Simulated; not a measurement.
# S4Nd2, a composed functional: a self-consistent calculation at fixed positions

Program: an electronic-structure code (development build), plane waves with its own PAW datasets. The cell is strained, with displaced atoms. It was generated, and needn't be a real material.

## Input

Lengths are in Å, energies in eV and positions fractional. Keys for the starting density, mixing and convergence are left out.

```yaml
crystal:
  lattice:
    - [0.005597, 4.092955, 4.072514]
    - [4.114958, -0.015992, 4.094103]
    - [4.103306, 4.102893, -0.00434]
  atoms:
    - { symbol: S, position: [0.629525, 0.614987, 0.623077], spin: 0.0 }
    - { symbol: S, position: [0.142554, 0.60387, 0.636528], spin: 0.0 }
    - { symbol: S, position: [0.614419, 0.666811, 0.116077], spin: 0.0 }
    - { symbol: S, position: [0.619245, 0.105404, 0.612008], spin: 0.0 }
    - { symbol: Nd, position: [0.993066, 0.995291, 0.991727], spin: 3.0 }
    - { symbol: Nd, position: [0.250425, 0.258115, 0.239613], spin: 3.0 }
kpoints:
  mp_grid: { grid: [4, 4, 4], shift: [0.5, 0.0, 0.0] }
magnetization:
  spin_polarized: true
scf:
  occupations: { method: fermi_dirac, width: 0.0221 }
hamiltonian:
  pseudopotentials: { kind: paw }
  xc: { exchange: pbe, correlation: lda }
basis:
  ecutwfc: 420
```

## Result

- Free energy: -18477.3595 eV per cell, -3079.5599 eV per atom (its zero depends on the PAW datasets)
- Energy extrapolated to zero smearing: -18477.3533 eV per cell
- Valence electrons: 52
- k-points at the start of the run: 32
- Spin: collinear
- Total spin moment of the cell: about 7.6 μB

Electrons near each atom are the smooth valence density's integral over a sphere (radii in Å: S 1.32, Nd 1.40). The spheres may overlap, only waves up to 11 Å⁻¹ are summed, and the values aren't ionic charges. The spin moments are the program's own, from other spheres that don't overlap.

| Atom | Electrons | Spin moment, μB |
|---|---|---|
| S 1 | 5.17 | -0.08 |
| S 2 | 5.16 | -0.04 |
| S 3 | 5.18 | -0.08 |
| S 4 | 5.17 | -0.08 |
| Nd 5 | 11.56 | 3.72 |
| Nd 6 | 11.56 | 3.73 |

Long-wave Fourier components of the smooth valence density, as its integral over the cell times exp(-iG·r), in electrons:

| h k l | d, Å | Re | Im |
|---|---|---|---|
| 0 1 0 | 4.752 | 3.88 | -2.92 |
| 0 0 1 | 4.734 | 4.46 | -3.06 |
| 1 1 1 | 4.728 | 3.62 | 5.05 |
| 1 0 0 | 4.719 | 3.04 | -3.77 |
| 0 1 1 | 4.106 | 0.53 | 0.48 |
| 1 0 1 | 4.106 | 0.62 | 0.24 |
| 1 1 0 | 4.085 | -1.37 | 1.18 |
| 1 -1 0 | 2.906 | 12.6 | 1.79 |
| 0 1 -1 | 2.905 | 12.7 | 0.51 |
| 1 2 1 | 2.902 | 12.5 | -1.24 |
| 1 1 2 | 2.901 | 12.4 | 2.23 |
| 1 0 -1 | 2.890 | 12.5 | -0.69 |
| 2 1 1 | 2.887 | 12.4 | 1.99 |
| 1 -1 1 | 2.481 | 8.37 | -6.99 |

This state isn't known to be the ground state. An open f shell has many self-consistent states, and a run often ends in a higher one.
